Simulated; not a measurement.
# Nb4Pt4As4, r2SCAN: a self-consistent calculation at fixed positions

Program: an electronic-structure code (development build), plane waves with its own PAW datasets. The cell is a known structure type with other elements put in, then strained and with its atoms displaced. It was generated, and needn't be a real material.

## Input

Lengths are in Å, energies in eV and positions fractional. Keys for the starting density, mixing and convergence are left out.

```yaml
crystal:
  lattice:
    - [6.706376, 0.005459, -0.003692]
    - [0.00325, 3.989436, 0.003209]
    - [-0.004237, 0.006185, 7.687056]
  atoms:
    - { symbol: Nb, position: [0.028836, 0.243621, 0.165336] }
    - { symbol: Nb, position: [0.461995, 0.730481, 0.674164] }
    - { symbol: Nb, position: [0.540389, 0.260077, 0.329012] }
    - { symbol: Nb, position: [0.966595, 0.748149, 0.853045] }
    - { symbol: Pt, position: [0.149737, 0.239706, 0.546866] }
    - { symbol: Pt, position: [0.352282, 0.703262, 0.066262] }
    - { symbol: Pt, position: [0.657227, 0.272202, 0.924981] }
    - { symbol: Pt, position: [0.86754, 0.71018, 0.452847] }
    - { symbol: As, position: [0.771489, 0.246221, 0.632238] }
    - { symbol: As, position: [0.710549, 0.70001, 0.134684] }
    - { symbol: As, position: [0.283472, 0.291486, 0.860788] }
    - { symbol: As, position: [0.21617, 0.778504, 0.366705] }
kpoints:
  mp_grid: { grid: [3, 5, 3], shift: [0.0, 0.5, 0.0] }
magnetization:
  spin_polarized: false
scf:
  occupations: { method: fermi_dirac }
  lower_state_search: "off"
hamiltonian:
  pseudopotentials: { kind: paw }
  xc: r2scan
basis:
  ecutwfc: 500
```

## Result

- Free energy: -87863.2015 eV per cell, -7321.9335 eV per atom (its zero depends on the PAW datasets)
- Energy extrapolated to zero smearing: -87863.0842 eV per cell
- Valence electrons: 184
- k-points at the start of the run: 23
- Spin: not polarised

Electrons near each atom are the smooth valence density's integral over a sphere (radii in Å: Nb 1.40, Pt 1.40, As 1.40). The spheres may overlap, only waves up to 11 Å⁻¹ are summed, and the values aren't ionic charges.

| Atom | Electrons |
|---|---|
| Nb 1 | 11.12 |
| Nb 2 | 11.16 |
| Nb 3 | 11.15 |
| Nb 4 | 11.12 |
| Pt 5 | 17.26 |
| Pt 6 | 17.29 |
| Pt 7 | 17.31 |
| Pt 8 | 17.25 |
| As 9 | 14.57 |
| As 10 | 14.58 |
| As 11 | 14.58 |
| As 12 | 14.64 |

Long-wave Fourier components of the smooth valence density, as its integral over the cell times exp(-iG·r), in electrons:

| h k l | d, Å | Re | Im |
|---|---|---|---|
| 0 0 1 | 7.687 | -0.29 | 0.35 |
| 1 0 0 | 6.706 | 0.59 | -0.01 |
| 1 0 -1 | 5.056 | -17.7 | 3.16 |
| 1 0 1 | 5.051 | -22.5 | -0.32 |
| 0 1 0 | 3.989 | -13.9 | -1.24 |
| 0 0 2 | 3.844 | 16.8 | 1.79 |
| 0 1 1 | 3.543 | 15.3 | 1.67 |
| 0 1 -1 | 3.539 | -30.2 | 1.35 |
| 1 1 0 | 3.431 | 7.52 | -2.74 |
| 1 -1 0 | 3.426 | 2.48 | -4.47 |
| 2 0 0 | 3.353 | -25.1 | -1.05 |
| 1 0 -2 | 3.336 | -3.49 | -2.56 |
| 1 0 2 | 3.333 | 17.3 | 1.92 |
| 1 1 1 | 3.134 | 1.08 | 3.03 |

This state isn't known to be the ground state.
